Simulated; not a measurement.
# Na6F5O6Mo2, r2SCAN: a self-consistent calculation at fixed positions

Program: an electronic-structure code (development build), plane waves with its own PAW datasets. The cell is a crystal's, with a point defect. It was generated, and needn't be a real material.

## Input

Lengths are in Å, energies in eV and positions fractional. Keys for the starting density, mixing and convergence are left out.

```yaml
crystal:
  lattice:
    - [-3.179122, -5.018281, 0.001974]
    - [2.771366, -1.750782, -4.705905]
    - [5.944435, -3.271589, 4.697394]
  atoms:
    - { symbol: Na, position: [0.460339, 0.022918, 0.76906] }
    - { symbol: Na, position: [0.967058, 0.530605, 0.276928] }
    - { symbol: F, position: [0.059843, 0.89041, 0.746235] }
    - { symbol: F, position: [0.529763, 0.377605, 0.262376] }
    - { symbol: F, position: [0.336058, 0.856285, 0.002883] }
    - { symbol: F, position: [0.829955, 0.341908, 0.5281] }
    - { symbol: F, position: [0.217839, 0.28852, 0.892871] }
    - { symbol: O, position: [0.051371, 0.127702, 0.178196] }
    - { symbol: O, position: [0.564805, 0.594672, 0.699624] }
    - { symbol: O, position: [0.268296, 0.683596, 0.419643] }
    - { symbol: O, position: [0.803473, 0.19404, 0.902636] }
    - { symbol: O, position: [0.361639, 0.236269, 0.521768] }
    - { symbol: O, position: [0.889731, 0.707359, 0.02888] }
    - { symbol: Mo, position: [0.024127, 0.996006, 0.997659] }
    - { symbol: Mo, position: [0.494389, 0.497817, 0.483357] }
    - { symbol: Na, position: [0.475627, 0.008292, 0.283629] }
    - { symbol: Na, position: [0.968359, 0.489961, 0.769506] }
    - { symbol: Na, position: [0.018312, 0.973392, 0.503435] }
    - { symbol: Na, position: [0.529161, 0.506058, 0.980371] }
kpoints:
  mp_grid: { grid: [3, 3, 3], shift: [0.5, 0.5, 0.5] }
magnetization:
  spin_polarized: false
scf:
  occupations: { method: fermi_dirac, width: 0.137 }
  lower_state_search: "off"
hamiltonian:
  pseudopotentials: { kind: paw }
  xc: r2scan
basis:
  ecutwfc: 500
```

## Result

- Free energy: -26341.7499 eV per cell, -1386.4079 eV per atom (its zero depends on the PAW datasets)
- Energy extrapolated to zero smearing: -26341.6563 eV per cell
- Valence electrons: 153
- k-points at the start of the run: 14
- Spin: not polarised

Electrons near each atom are the smooth valence density's integral over a sphere (radii in Å: Na 1.40, F 0.96, O 0.95, Mo 1.40). The spheres may overlap, only waves up to 11 Å⁻¹ are summed, and the values aren't ionic charges.

| Atom | Electrons |
|---|---|
| Na 1 | 8.29 |
| Na 2 | 8.31 |
| F 3 | 6.76 |
| F 4 | 6.79 |
| F 5 | 6.76 |
| F 6 | 6.73 |
| F 7 | 6.75 |
| O 8 | 5.83 |
| O 9 | 5.63 |
| O 10 | 5.77 |
| O 11 | 5.66 |
| O 12 | 5.78 |
| O 13 | 5.67 |
| Mo 14 | 13.79 |
| Mo 15 | 13.85 |
| Na 16 | 8.30 |
| Na 17 | 8.46 |
| Na 18 | 8.38 |
| Na 19 | 8.31 |

Long-wave Fourier components of the smooth valence density, as its integral over the cell times exp(-iG·r), in electrons:

| h k l | d, Å | Re | Im |
|---|---|---|---|
| 0 0 1 | 8.242 | 4.00 | 6.49 |
| 1 0 0 | 5.933 | 2.86 | -9.70 |
| 0 1 0 | 5.735 | -3.14 | -7.24 |
| 1 0 -1 | 4.935 | 15.7 | -4.82 |
| 0 1 1 | 4.712 | 15.8 | 7.16 |
| 1 0 1 | 4.704 | 13.2 | 5.14 |
| 0 1 -1 | 4.703 | 16.6 | 1.07 |
| 1 -1 0 | 4.125 | 12.1 | -21.1 |
| 1 1 0 | 4.122 | 21.3 | -12.8 |
| 0 0 2 | 4.121 | 13.5 | 16.1 |
| 1 -1 -1 | 3.744 | 5.70 | -0.67 |
| 1 1 -1 | 3.737 | -10.2 | -5.05 |
| 1 1 1 | 3.638 | -0.35 | -6.79 |
| 1 -1 1 | 3.636 | 3.12 | 4.51 |

This state isn't known to be the ground state.
